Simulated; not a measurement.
# TiGa3, r2SCAN with spin-orbit coupling: a self-consistent calculation at fixed positions

Program: an electronic-structure code (development build), plane waves with its own PAW datasets. The cell is strained, with displaced atoms. It was generated, and needn't be a real material.

## Input

Lengths are in Å, energies in eV and positions fractional. Keys for the starting density, mixing and convergence are left out.

```yaml
crystal:
  lattice:
    - [-0.034489, 3.806513, 0.004467]
    - [3.837158, -0.034489, 0.010598]
    - [1.88912, 1.880863, -4.51492]
  atoms:
    - { symbol: Ti, position: [0.108909, 0.025636, 0.947192], spin: 1, spin_axis: [0.3603, 0.35873, -0.8611] }
    - { symbol: Ga, position: [0.542438, 0.51637, 0.007786] }
    - { symbol: Ga, position: [0.685774, 0.214683, 0.551128] }
    - { symbol: Ga, position: [0.235385, 0.765185, 0.48543] }
kpoints:
  mp_grid: { grid: [5, 5, 4], shift: [0.5, 0.0, 0.5] }
magnetization:
  noncollinear: true
  spin_orbit: true
scf:
  occupations: { method: fermi_dirac }
hamiltonian:
  pseudopotentials: { kind: paw_fr }
  xc: r2scan
basis:
  ecutwfc: 500
```

## Result

- Free energy: -13867.6469 eV per cell, -3466.9117 eV per atom (its zero depends on the PAW datasets)
- Energy extrapolated to zero smearing: -13867.6249 eV per cell
- Valence electrons: 51
- k-points at the start of the run: 100
- Spin: spinor wavefunctions, with every site's spin moment under 0.01 μB

Electrons near each atom are the smooth valence density's integral over a sphere (radii in Å: Ti 1.40, Ga 1.40). The spheres may overlap, only waves up to 11 Å⁻¹ are summed, and the values aren't ionic charges.

| Atom | Electrons |
|---|---|
| Ti 1 | 10.94 |
| Ga 2 | 12.10 |
| Ga 3 | 12.23 |
| Ga 4 | 12.08 |

Long-wave Fourier components of the smooth valence density, as its integral over the cell times exp(-iG·r), in electrons:

| h k l | d, Å | Re | Im |
|---|---|---|---|
| 0 0 1 | 4.522 | -1.38 | 5.00 |
| 0 1 0 | 3.539 | 1.42 | -0.12 |
| 0 1 1 | 3.525 | -0.73 | 2.86 |
| 1 0 0 | 3.511 | -6.17 | -3.41 |
| 1 0 1 | 3.505 | -2.67 | 0.05 |
| 1 -1 0 | 2.727 | -2.66 | -7.97 |
| 1 1 1 | 2.678 | -3.12 | -10.0 |
| 0 1 -1 | 2.377 | -8.31 | -3.36 |
| 1 0 -1 | 2.366 | 0.53 | -1.19 |
| 0 1 2 | 2.364 | -6.56 | 5.05 |
| 1 0 2 | 2.361 | 2.45 | 2.78 |
| 1 -1 1 | 2.337 | 28.4 | -1.65 |
| 1 -1 -1 | 2.333 | 25.9 | -0.69 |
| 1 1 0 | 2.310 | 24.8 | -2.50 |

This state isn't known to be the ground state.
